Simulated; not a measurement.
# NdF3Rb, PBE: a self-consistent calculation at fixed positions

Program: an electronic-structure code (development build), plane waves with its own PAW datasets. The cell is a known structure type with other elements put in, at an estimated volume. It was generated, and needn't be a real material.

## Input

Lengths are in Å, energies in eV and positions fractional. Keys for the starting density, mixing and convergence are left out.

```yaml
crystal:
  lattice:
    - [5.06409383, 0.0, 0.0]
    - [0.0, 5.06409383, 0.0]
    - [0.0, 0.0, 5.06409383]
  atoms:
    - { symbol: Nd, position: [0.0, 0.0, 0.0], spin: 4.0 }
    - { symbol: F, position: [0.5, 0.0, 0.0] }
    - { symbol: F, position: [0.0, 0.5, 0.0] }
    - { symbol: F, position: [0.0, 0.0, 0.5] }
    - { symbol: Rb, position: [0.5, 0.5, 0.5] }
kpoints:
  mp_grid: { grid: [4, 4, 4], shift: [0.5, 0.5, 0.5] }
magnetization:
  spin_polarized: true
scf:
  occupations: { method: fermi_dirac }
hamiltonian:
  pseudopotentials: { kind: paw }
  xc: pbe
basis:
  ecutwfc: 420
```

## Result

- Free energy: -13030.9852 eV per cell, -2606.1970 eV per atom (its zero depends on the PAW datasets)
- Energy extrapolated to zero smearing: -13030.9302 eV per cell
- Valence electrons: 44
- k-points at the start of the run: 32 (the crystal's symmetry wasn't imposed)
- Spin: collinear
- Total spin moment of the cell: about 3.7 μB

Electrons near each atom are the smooth valence density's integral over a sphere (radii in Å: Nd 1.40, F 0.96, Rb 1.40). The spheres may overlap, only waves up to 11 Å⁻¹ are summed, and the values aren't ionic charges. The spin moments are the program's own, from other spheres that don't overlap.

| Atom | Electrons | Spin moment, μB |
|---|---|---|
| Nd 1 | 11.52 | 3.53 |
| F 2 | 6.66 | 0.00 |
| F 3 | 6.66 | 0.00 |
| F 4 | 6.66 | 0.00 |
| Rb 5 | 7.42 | 0.00 |

Long-wave Fourier components of the smooth valence density, as its integral over the cell times exp(-iG·r), in electrons:

| h k l | d, Å | Re | Im |
|---|---|---|---|
| 0 0 1 | 5.064 | 10.4 | 0.00 |
| 0 1 0 | 5.064 | 10.4 | 0.00 |
| 1 0 0 | 5.064 | 10.4 | 0.00 |
| 0 1 1 | 3.581 | 7.08 | 0.00 |
| 0 1 -1 | 3.581 | 7.09 | 0.00 |
| 1 0 1 | 3.581 | 7.08 | 0.00 |
| 1 0 -1 | 3.581 | 7.09 | 0.00 |
| 1 1 0 | 3.581 | 7.08 | 0.00 |
| 1 -1 0 | 3.581 | 7.09 | 0.00 |
| 1 1 1 | 2.924 | -13.9 | 0.00 |
| 1 1 -1 | 2.924 | -13.9 | 0.00 |
| 1 -1 1 | 2.924 | -13.9 | 0.00 |
| 1 -1 -1 | 2.924 | -13.9 | 0.00 |
| 0 0 2 | 2.532 | 23.6 | 0.00 |

This state isn't known to be the ground state. An open f shell has many self-consistent states, and a run often ends in a higher one.
